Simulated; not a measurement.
# U2Mn4, PBE +U: a self-consistent calculation at fixed positions

Program: an electronic-structure code (development build), plane waves with its own PAW datasets. The cell matches entry 1522356 of the Crystallography Open Database, at 1.019 times its volume per atom.

## Input

Lengths are in Å, energies in eV and positions fractional. Keys for the starting density, mixing and convergence are left out.

```yaml
crystal:
  lattice:
    - [-2.42295678, 2.64003334, 3.61307966]
    - [2.42295678, -2.64003334, 3.61307966]
    - [2.42295678, 2.64003334, -3.61307966]
  atoms:
    - { symbol: U, position: [0.3845, 0.1345, 0.25], spin: 2.0 }
    - { symbol: U, position: [0.6155, 0.8655, 0.75], spin: 2.0 }
    - { symbol: Mn, position: [0.0, 0.0, 0.5], spin: 4.5 }
    - { symbol: Mn, position: [0.0, 0.5, 0.0], spin: 4.5 }
    - { symbol: Mn, position: [0.5, 0.5, 0.0], spin: 4.5 }
    - { symbol: Mn, position: [0.0, 0.5, 0.5], spin: 4.5 }
kpoints:
  mp_grid: { grid: [4, 5, 5], shift: [0.0, 0.0, 0.0] }
magnetization:
  spin_polarized: true
scf:
  occupations: { method: fermi_dirac }
  lower_state_search: full
hamiltonian:
  pseudopotentials: { kind: paw }
  xc: pbe
  hubbard:
    projectors: all-electron-ortho-atomic
    sites:
      - { species: Mn, l: d, u: 6.11, j: 0.53 }
      - { species: U, l: f, u: 3.25, j: 0.88 }
basis:
  ecutwfc: 420
```

## Result

- Free energy: -43758.9234 eV per cell, -7293.1539 eV per atom (its zero depends on the PAW datasets)
- Energy extrapolated to zero smearing: -43758.8557 eV per cell
- Valence electrons: 88
- k-points at the start of the run: 51 (the crystal's symmetry wasn't imposed)
- Spin: collinear
- Total spin moment of the cell: about 0.0 μB

Electrons near each atom are the smooth valence density's integral over a sphere (radii in Å: U 1.40, Mn 1.40). The spheres may overlap, only waves up to 11 Å⁻¹ are summed, and the values aren't ionic charges. The spin moments are the program's own, from other spheres that don't overlap.

| Atom | Electrons | Spin moment, μB |
|---|---|---|
| U 1 | 11.39 | -2.27 |
| U 2 | 11.39 | 2.27 |
| Mn 3 | 14.81 | 3.88 |
| Mn 4 | 14.81 | -3.87 |
| Mn 5 | 14.81 | -3.90 |
| Mn 6 | 14.81 | 3.91 |

Long-wave Fourier components of the smooth valence density, as the integral over the cell of the density times exp(-iG·r), in electrons:

| h k l | d, Å | Re | Im |
|---|---|---|---|
| 0 1 -1 | 4.263 | -11.5 | -0.01 |
| 1 0 0 | 4.263 | 11.5 | -0.01 |
| 0 1 0 | 4.025 | -13.1 | 0.00 |
| 1 0 -1 | 4.025 | -13.1 | 0.00 |
| 1 1 -1 | 3.613 | -1.75 | 0.00 |
| 1 -1 1 | 2.640 | -8.65 | -0.02 |
| 0 2 -1 | 2.539 | 7.93 | -0.02 |
| 1 1 0 | 2.539 | -7.88 | -0.02 |
| 1 1 -2 | 2.539 | 7.88 | -0.02 |
| 2 0 -1 | 2.539 | -7.93 | -0.02 |
| 1 -1 -1 | 2.423 | 7.05 | -0.02 |
| 0 1 -2 | 2.208 | -20.2 | -0.04 |
| 1 0 1 | 2.208 | -20.2 | 0.05 |
| 1 -2 1 | 2.208 | -20.1 | -0.02 |

This state isn't known to be the ground state. An open f shell has many self-consistent states, and a run often ends in a higher one.
